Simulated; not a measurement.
# K2Ag4P2S8, PBE: a self-consistent calculation at fixed positions

Program: an electronic-structure code (development build), plane waves with its own PAW datasets. The cell is a slab in vacuum. It was generated, and needn't be a real material.

## Input

Lengths are in Å, energies in eV and positions fractional. Keys for the starting density, mixing and convergence are left out.

```yaml
crystal:
  lattice:
    - [6.274487, 0.0, 0.0]
    - [-0.84181, 6.21436, 0.0]
    - [0.0, 0.0, 23.18346018]
  atoms:
    - { symbol: K, position: [0.077897, 0.906842, 0.45433655] }
    - { symbol: K, position: [0.568932, 0.455896, 0.66053293] }
    - { symbol: Ag, position: [0.582652, 0.927433, 0.3563996] }
    - { symbol: Ag, position: [0.095464, 0.44854, 0.56049031] }
    - { symbol: Ag, position: [0.079854, 0.40799, 0.35918803] }
    - { symbol: Ag, position: [0.618481, 0.92591, 0.56757493] }
    - { symbol: P, position: [0.579635, 0.42771, 0.45304565] }
    - { symbol: P, position: [0.107379, 0.941693, 0.6600238] }
    - { symbol: S, position: [0.256316, 0.084552, 0.32687945] }
    - { symbol: S, position: [0.730127, 0.527272, 0.52316348] }
    - { symbol: S, position: [0.269403, 0.431661, 0.45287202] }
    - { symbol: S, position: [0.82457, 0.943345, 0.67312056] }
    - { symbol: S, position: [0.724939, 0.58077, 0.37650162] }
    - { symbol: S, position: [0.243407, 0.070239, 0.59053845] }
    - { symbol: S, position: [0.629594, 0.109961, 0.45453926] }
    - { symbol: S, position: [0.109362, 0.588821, 0.66231724] }
kpoints:
  mp_grid: { grid: [3, 3, 1], shift: [0.5, 0.0, 0.0] }
magnetization:
  spin_polarized: false
scf:
  occupations: { method: fermi_dirac }
hamiltonian:
  pseudopotentials: { kind: paw }
  xc: pbe
basis:
  ecutwfc: 420
efield:
  axis: 3
  dipole_correction: true
  amplitude: -0.055
```

## Result

- Free energy: -42168.2088 eV per cell, -2635.5130 eV per atom (its zero depends on the PAW datasets)
- Energy extrapolated to zero smearing: -42168.0568 eV per cell
- Valence electrons: 152
- k-points at the start of the run: 5
- Spin: not polarised

Electrons near each atom are the smooth valence density's integral over a sphere (radii in Å: K 1.40, Ag 1.40, P 1.39, S 1.32). The spheres may overlap, only waves up to 11 Å⁻¹ are summed, and the values aren't ionic charges.

| Atom | Electrons |
|---|---|
| K 1 | 7.83 |
| K 2 | 7.82 |
| Ag 3 | 17.96 |
| Ag 4 | 17.96 |
| Ag 5 | 17.93 |
| Ag 6 | 17.84 |
| P 7 | 5.76 |
| P 8 | 5.62 |
| S 9 | 5.10 |
| S 10 | 5.57 |
| S 11 | 5.59 |
| S 12 | 5.70 |
| S 13 | 5.35 |
| S 14 | 5.53 |
| S 15 | 5.44 |
| S 16 | 5.31 |

Long-wave Fourier components of the smooth valence density, as its integral over the cell times exp(-iG·r), in electrons:

| h k l | d, Å | Re | Im |
|---|---|---|---|
| 0 0 1 | 23.183 | -114 | -5.36 |
| 0 0 2 | 11.592 | 31.3 | 4.78 |
| 0 0 3 | 7.728 | 32.0 | 5.40 |
| 1 0 0 | 6.218 | 1.97 | 0.88 |
| 0 1 0 | 6.214 | -1.30 | -0.02 |
| 1 0 1 | 6.005 | -3.96 | 1.89 |
| 1 0 -1 | 6.005 | 1.48 | -4.58 |
| 0 1 1 | 6.003 | -3.41 | -2.45 |
| 0 1 -1 | 6.003 | 8.73 | 3.42 |
| 0 0 4 | 5.796 | -40.7 | -22.1 |
| 1 0 2 | 5.479 | 1.50 | -1.07 |
| 1 0 -2 | 5.479 | -1.09 | 4.82 |
| 0 1 2 | 5.477 | 1.67 | 0.35 |
| 0 1 -2 | 5.477 | -10.9 | -2.99 |

This state isn't known to be the ground state.
